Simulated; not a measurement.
# Mn2N2, PBE: a self-consistent calculation at fixed positions

Program: an electronic-structure code (development build), plane waves with its own PAW datasets. The cell is a known structure type with other elements put in, then strained and with its atoms displaced. It was generated, and needn't be a real material.

## Input

Lengths are in Å, energies in eV and positions fractional. Keys for the starting density, mixing and convergence are left out.

```yaml
crystal:
  lattice:
    - [1.447137, 2.42979, -0.001008]
    - [-1.49608, 2.458048, -0.027581]
    - [0.070826, -0.043993, 7.359728]
  atoms:
    - { symbol: Mn, position: [0.995478, 0.014755, 0.496483] }
    - { symbol: Mn, position: [0.343097, 0.332463, 0.996389] }
    - { symbol: "N", position: [0.010515, 0.967871, 0.997736] }
    - { symbol: "N", position: [0.657072, 0.661981, 0.506704] }
kpoints:
  mp_grid: { grid: [7, 7, 3], shift: [0.5, 0.5, 0.5] }
magnetization:
  spin_polarized: false
scf:
  occupations: { method: fermi_dirac }
  lower_state_search: "off"
hamiltonian:
  pseudopotentials: { kind: paw }
  xc: pbe
basis:
  ecutwfc: 420
```

## Result

- Free energy: -8563.9059 eV per cell, -2140.9765 eV per atom (its zero depends on the PAW datasets)
- Energy extrapolated to zero smearing: -8563.8599 eV per cell
- Valence electrons: 40
- k-points at the start of the run: 74
- Spin: not polarised

Electrons near each atom are the smooth valence density's integral over a sphere (radii in Å: Mn 1.40, N 1.02). The spheres may overlap, only waves up to 11 Å⁻¹ are summed, and the values aren't ionic charges.

| Atom | Electrons |
|---|---|
| Mn 1 | 16.68 |
| Mn 2 | 16.70 |
| N 3 | 5.52 |
| N 4 | 5.51 |

Long-wave Fourier components of the smooth valence density, as its integral over the cell times exp(-iG·r), in electrons:

| h k l | d, Å | Re | Im |
|---|---|---|---|
| 0 0 1 | 7.358 | 0.00 | 0.27 |
| 0 0 2 | 3.679 | 30.7 | 0.82 |
| 0 1 0 | 2.543 | 5.97 | -5.82 |
| 1 0 0 | 2.499 | 5.39 | -5.16 |
| 0 0 3 | 2.453 | 0.02 | 0.50 |
| 1 1 0 | 2.443 | 6.52 | 5.28 |
| 0 1 -1 | 2.420 | -9.20 | -8.44 |
| 0 1 1 | 2.387 | -9.02 | -8.96 |
| 1 0 1 | 2.374 | -9.36 | -10.4 |
| 1 0 -1 | 2.360 | -9.50 | -9.67 |
| 1 1 -1 | 2.327 | -8.71 | 11.3 |
| 1 1 1 | 2.311 | -8.87 | 10.7 |
| 0 1 -2 | 2.114 | 4.56 | -5.57 |
| 1 0 2 | 2.077 | 4.97 | -4.28 |

This state isn't known to be the ground state.
